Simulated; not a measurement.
# Ga2Te4Sn, PBEsol: a self-consistent calculation at fixed positions

Program: an electronic-structure code (development build), plane waves with its own PAW datasets. The cell is a known structure type with other elements put in, at an estimated volume. It was generated, and needn't be a real material.

## Input

Lengths are in Å, energies in eV and positions fractional. Keys for the starting density, mixing and convergence are left out.

```yaml
crystal:
  lattice:
    - [4.131746, 0.0, 0.0]
    - [-2.065873, 3.578198, 0.0]
    - [-2.065873, 1.192733, 13.325122]
  atoms:
    - { symbol: Ga, position: [0.432, 0.568, 0.296] }
    - { symbol: Ga, position: [0.568, 0.432, 0.704] }
    - { symbol: Te, position: [0.146, 0.854, 0.438] }
    - { symbol: Te, position: [0.854, 0.146, 0.562] }
    - { symbol: Sn, position: [0.0, 0.0, 0.0] }
    - { symbol: Te, position: [0.284, 0.716, 0.852] }
    - { symbol: Te, position: [0.716, 0.284, 0.148] }
kpoints:
  mp_grid: { grid: [5, 5, 2], shift: [0.0, 0.0, 0.5] }
magnetization:
  spin_polarized: false
scf:
  occupations: { method: fermi_dirac }
  lower_state_search: "off"
hamiltonian:
  pseudopotentials: { kind: paw }
  xc: pbesol
basis:
  ecutwfc: 420
```

## Result

- Free energy: -41042.2066 eV per cell, -5863.1724 eV per atom (its zero depends on the PAW datasets)
- Energy extrapolated to zero smearing: -41042.1148 eV per cell
- Valence electrons: 104
- k-points at the start of the run: 15
- Spin: not polarised

Electrons near each atom are the smooth valence density's integral over a sphere (radii in Å: Ga 1.40, Te 1.40, Sn 1.40). The spheres may overlap, only waves up to 11 Å⁻¹ are summed, and the values aren't ionic charges.

| Atom | Electrons |
|---|---|
| Ga 1 | 11.68 |
| Ga 2 | 11.68 |
| Te 3 | 14.11 |
| Te 4 | 14.11 |
| Sn 5 | 12.10 |
| Te 6 | 14.07 |
| Te 7 | 14.07 |

Long-wave Fourier components of the smooth valence density, as its integral over the cell times exp(-iG·r), in electrons:

| h k l | d, Å | Re | Im |
|---|---|---|---|
| 0 0 1 | 13.325 | -3.81 | 0.00 |
| 0 0 2 | 6.663 | 4.29 | 0.00 |
| 0 0 3 | 4.442 | -5.58 | 0.00 |
| 0 1 0 | 3.564 | -0.19 | 0.00 |
| 1 0 0 | 3.564 | -0.19 | 0.00 |
| 1 -1 -1 | 3.564 | -0.20 | 0.00 |
| 0 1 1 | 3.522 | -2.84 | 0.00 |
| 1 0 -1 | 3.522 | -2.84 | 0.00 |
| 1 -1 0 | 3.522 | -2.86 | 0.00 |
| 0 1 -1 | 3.369 | 2.02 | 0.00 |
| 1 0 1 | 3.369 | 2.02 | 0.00 |
| 1 -1 -2 | 3.369 | 2.02 | 0.00 |
| 0 0 4 | 3.331 | -0.51 | 0.00 |
| 0 1 2 | 3.266 | -1.37 | 0.00 |

This state isn't known to be the ground state.
